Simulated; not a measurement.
# SeEu, PBE with spin-orbit coupling: a self-consistent calculation at fixed positions

Program: an electronic-structure code (development build), plane waves with its own PAW datasets. The cell is a known structure type with other elements put in, then strained and with its atoms displaced. It was generated, and needn't be a real material.

## Input

Lengths are in Å, energies in eV and positions fractional. Keys for the starting density, mixing and convergence are left out.

```yaml
crystal:
  lattice:
    - [-0.003362, 3.119498, 3.084693]
    - [3.103985, -0.013447, 3.094777]
    - [3.066188, 3.091786, 0.02435]
  atoms:
    - { symbol: Se, position: [0.536686, 0.448385, 0.524125] }
    - { symbol: Eu, position: [0.837963, 0.963078, 0.183907], spin: 7, spin_axis: [0.70415, 0.71003, 0.00559] }
kpoints:
  mp_grid: { grid: [5, 5, 5], shift: [0.5, 0.5, 0.0] }
magnetization:
  noncollinear: true
  spin_orbit: true
scf:
  occupations: { method: fermi_dirac }
hamiltonian:
  pseudopotentials: { kind: paw_fr }
  xc: pbe
basis:
  ecutwfc: 420
```

## Result

- Free energy: -14248.0320 eV per cell, -7124.0160 eV per atom (its zero depends on the PAW datasets)
- Energy extrapolated to zero smearing: -14248.0187 eV per cell
- Valence electrons: 33
- k-points at the start of the run: 125
- Spin: spinor wavefunctions
- Total spin moment of the cell: about (4.2, 4.3, -3.5) μB

Electrons near each atom are the smooth valence density's integral over a sphere (radii in Å: Se 1.40, Eu 1.40). The spheres may overlap, only waves up to 11 Å⁻¹ are summed, and the values aren't ionic charges. The spin moments are the program's own, under a smooth weight round each atom that overlaps its neighbours', so an atom can show some of a neighbour's spin and they needn't add up to the total.

| Atom | Electrons | Spin moment (x, y, z), μB |
|---|---|---|
| Se 1 | 15.25 | 0.00, 0.00, 0.00 |
| Eu 2 | 14.96 | 3.88, 3.94, -3.18 |

Long-wave Fourier components of the smooth valence density, as its integral over the cell times exp(-iG·r), in electrons:

| h k l | d, Å | Re | Im |
|---|---|---|---|
| 0 1 0 | 3.594 | -0.67 | -1.32 |
| 1 0 0 | 3.578 | -5.97 | 12.4 |
| 1 1 1 | 3.574 | -1.04 | 1.76 |
| 0 0 1 | 3.536 | -7.49 | -8.35 |
| 1 0 1 | 3.112 | 20.4 | -5.58 |
| 0 1 1 | 3.086 | 17.0 | -6.03 |
| 1 1 0 | 3.077 | 14.2 | 10.5 |
| 1 -1 0 | 2.206 | 12.2 | 0.45 |
| 2 1 1 | 2.193 | 11.2 | 3.80 |
| 1 2 1 | 2.192 | 14.6 | 4.42 |
| 0 1 -1 | 2.183 | 8.76 | 10.6 |
| 1 1 2 | 2.177 | 11.6 | -7.72 |
| 1 0 -1 | 2.167 | 4.49 | 4.95 |
| 2 0 1 | 1.881 | -2.45 | 8.44 |

This state isn't known to be the ground state.
